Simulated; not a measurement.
# Rb2Br6Re, r2SCAN: a self-consistent calculation at fixed positions

Program: an electronic-structure code (development build), plane waves with its own PAW datasets. The cell is a known structure type with other elements put in, at an estimated volume. It was generated, and needn't be a real material.

## Input

Lengths are in Å, energies in eV and positions fractional. Keys for the starting density, mixing and convergence are left out.

```yaml
crystal:
  lattice:
    - [0.0, 5.269067, 5.269067]
    - [5.269067, 0.0, 5.269067]
    - [5.269067, 5.269067, 0.0]
  atoms:
    - { symbol: Rb, position: [0.25, 0.25, 0.25] }
    - { symbol: Rb, position: [0.75, 0.75, 0.75] }
    - { symbol: Br, position: [0.75979, 0.24021, 0.24021] }
    - { symbol: Br, position: [0.24021, 0.75979, 0.24021] }
    - { symbol: Br, position: [0.24021, 0.75979, 0.75979] }
    - { symbol: Br, position: [0.75979, 0.24021, 0.75979] }
    - { symbol: Br, position: [0.24021, 0.24021, 0.75979] }
    - { symbol: Br, position: [0.75979, 0.75979, 0.24021] }
    - { symbol: Re, position: [0.0, 0.0, 0.0] }
kpoints:
  mp_grid: { grid: [3, 3, 3], shift: [0.0, 0.0, 0.0] }
magnetization:
  spin_polarized: false
scf:
  occupations: { method: cold, width: 0.1534 }
  lower_state_search: "off"
hamiltonian:
  pseudopotentials: { kind: paw }
  xc: r2scan
basis:
  ecutwfc: 500
```

## Result

- Free energy: -34203.7045 eV per cell, -3800.4116 eV per atom (its zero depends on the PAW datasets)
- Energy extrapolated to zero smearing: -34203.6965 eV per cell
- Valence electrons: 75
- k-points at the start of the run: 4
- Spin: not polarised

Electrons near each atom are the smooth valence density's integral over a sphere (radii in Å: Rb 1.40, Br 1.40, Re 1.40). The spheres may overlap, only waves up to 11 Å⁻¹ are summed, and the values aren't ionic charges.

| Atom | Electrons |
|---|---|
| Rb 1 | 7.44 |
| Rb 2 | 7.44 |
| Br 3 | 6.12 |
| Br 4 | 6.12 |
| Br 5 | 6.12 |
| Br 6 | 6.12 |
| Br 7 | 6.12 |
| Br 8 | 6.12 |
| Re 9 | 13.43 |

Long-wave Fourier components of the smooth valence density, as its integral over the cell times exp(-iG·r), in electrons:

| h k l | d, Å | Re | Im |
|---|---|---|---|
| 0 0 1 | 6.084 | 14.7 | 0.00 |
| 0 1 0 | 6.084 | 14.7 | 0.00 |
| 1 0 0 | 6.084 | 14.7 | 0.00 |
| 1 1 1 | 6.084 | 14.7 | 0.00 |
| 0 1 1 | 5.269 | 9.31 | 0.00 |
| 1 0 1 | 5.269 | 9.31 | 0.00 |
| 1 1 0 | 5.269 | 9.31 | 0.00 |
| 0 1 -1 | 3.726 | 12.4 | 0.00 |
| 1 0 -1 | 3.726 | 12.4 | 0.00 |
| 1 1 2 | 3.726 | 12.4 | 0.00 |
| 1 -1 0 | 3.726 | 12.4 | 0.00 |
| 1 2 1 | 3.726 | 12.4 | 0.00 |
| 2 1 1 | 3.726 | 12.4 | 0.00 |
| 0 1 2 | 3.177 | 8.22 | 0.00 |

This state isn't known to be the ground state.
